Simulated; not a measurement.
# Ba2Ti2O6, r2SCAN +U: a self-consistent calculation at fixed positions

Program: an electronic-structure code (development build), plane waves with its own PAW datasets. The cell matches entry 9014074 of the Crystallography Open Database, at 0.981 times its volume per atom.

## Input

Lengths are in Å, energies in eV and positions fractional. Keys for the starting density, mixing and convergence are left out.

```yaml
crystal:
  lattice:
    - [3.98815063, 3.97807701, 0.0]
    - [3.96802326, -3.97807701, 0.0]
    - [0.01006369, 0.01004382, 3.97805714]
  atoms:
    - { symbol: Ba, position: [0.0, 0.0, 0.0] }
    - { symbol: Ba, position: [0.5, 0.5, 0.0] }
    - { symbol: Ti, position: [0.487, 0.0, 0.487] }
    - { symbol: Ti, position: [0.987, 0.5, 0.487] }
    - { symbol: O, position: [0.0092, 0.5, 0.0189] }
    - { symbol: O, position: [0.5092, 0.0, 0.0189] }
    - { symbol: O, position: [0.26405, 0.75485, 0.5092] }
    - { symbol: O, position: [0.76405, 0.25485, 0.5092] }
    - { symbol: O, position: [0.26405, 0.24515, 0.5092] }
    - { symbol: O, position: [0.76405, 0.74515, 0.5092] }
kpoints:
  mp_grid: { grid: [3, 3, 5], shift: [0.0, 0.0, 0.0] }
magnetization:
  spin_polarized: false
scf:
  occupations: { method: fermi_dirac }
hamiltonian:
  pseudopotentials: { kind: paw }
  xc: r2scan
  hubbard:
    projectors: all-electron-ortho-atomic
    sites: [{ species: Ti, l: d, u_eff: 3.25 }]
basis:
  ecutwfc: 500
```

## Result

- Free energy: -20361.9925 eV per cell, -2036.1992 eV per atom (its zero depends on the PAW datasets)
- Energy extrapolated to zero smearing: -20361.9925 eV per cell
- Valence electrons: 80
- k-points at the start of the run: 16
- Spin: not polarised

Electrons near each atom are the smooth valence density's integral over a sphere (radii in Å: Ba 1.40, Ti 1.40, O 0.95). The spheres may overlap, only waves up to 11 Å⁻¹ are summed, and the values aren't ionic charges.

| Atom | Electrons |
|---|---|
| Ba 1 | 7.45 |
| Ba 2 | 7.45 |
| Ti 3 | 11.91 |
| Ti 4 | 11.91 |
| O 5 | 5.79 |
| O 6 | 5.79 |
| O 7 | 5.79 |
| O 8 | 5.79 |
| O 9 | 5.79 |
| O 10 | 5.79 |

Eigenvalues of the Hubbard occupation matrices (for one spin):

- Ti 3 3d: 0.17 0.18 0.18 0.29 0.29
- Ti 4 3d: 0.17 0.18 0.18 0.29 0.29

Long-wave Fourier components of the smooth valence density, as its integral over the cell times exp(-iG·r), in electrons:

| h k l | d, Å | Re | Im |
|---|---|---|---|
| 1 1 0 | 3.978 | -16.9 | -1.47 |
| 1 -1 0 | 3.978 | -16.9 | -1.47 |
| 0 0 1 | 3.978 | -16.9 | -1.47 |
| 2 0 0 | 2.817 | 10.8 | 4.36 |
| 1 1 1 | 2.817 | 10.8 | 4.36 |
| 1 -1 1 | 2.817 | 10.8 | 4.36 |
| 0 2 0 | 2.809 | 10.8 | 0.00 |
| 1 1 -1 | 2.809 | 10.8 | 0.00 |
| 1 -1 -1 | 2.809 | 10.8 | 0.00 |
| 2 0 1 | 2.303 | 14.0 | -7.94 |
| 0 2 1 | 2.295 | 14.1 | -2.66 |
| 0 2 -1 | 2.295 | 14.1 | 2.66 |
| 2 0 -1 | 2.295 | 14.1 | -2.66 |
| 2 2 0 | 1.989 | 29.1 | -1.36 |

This state isn't known to be the ground state.
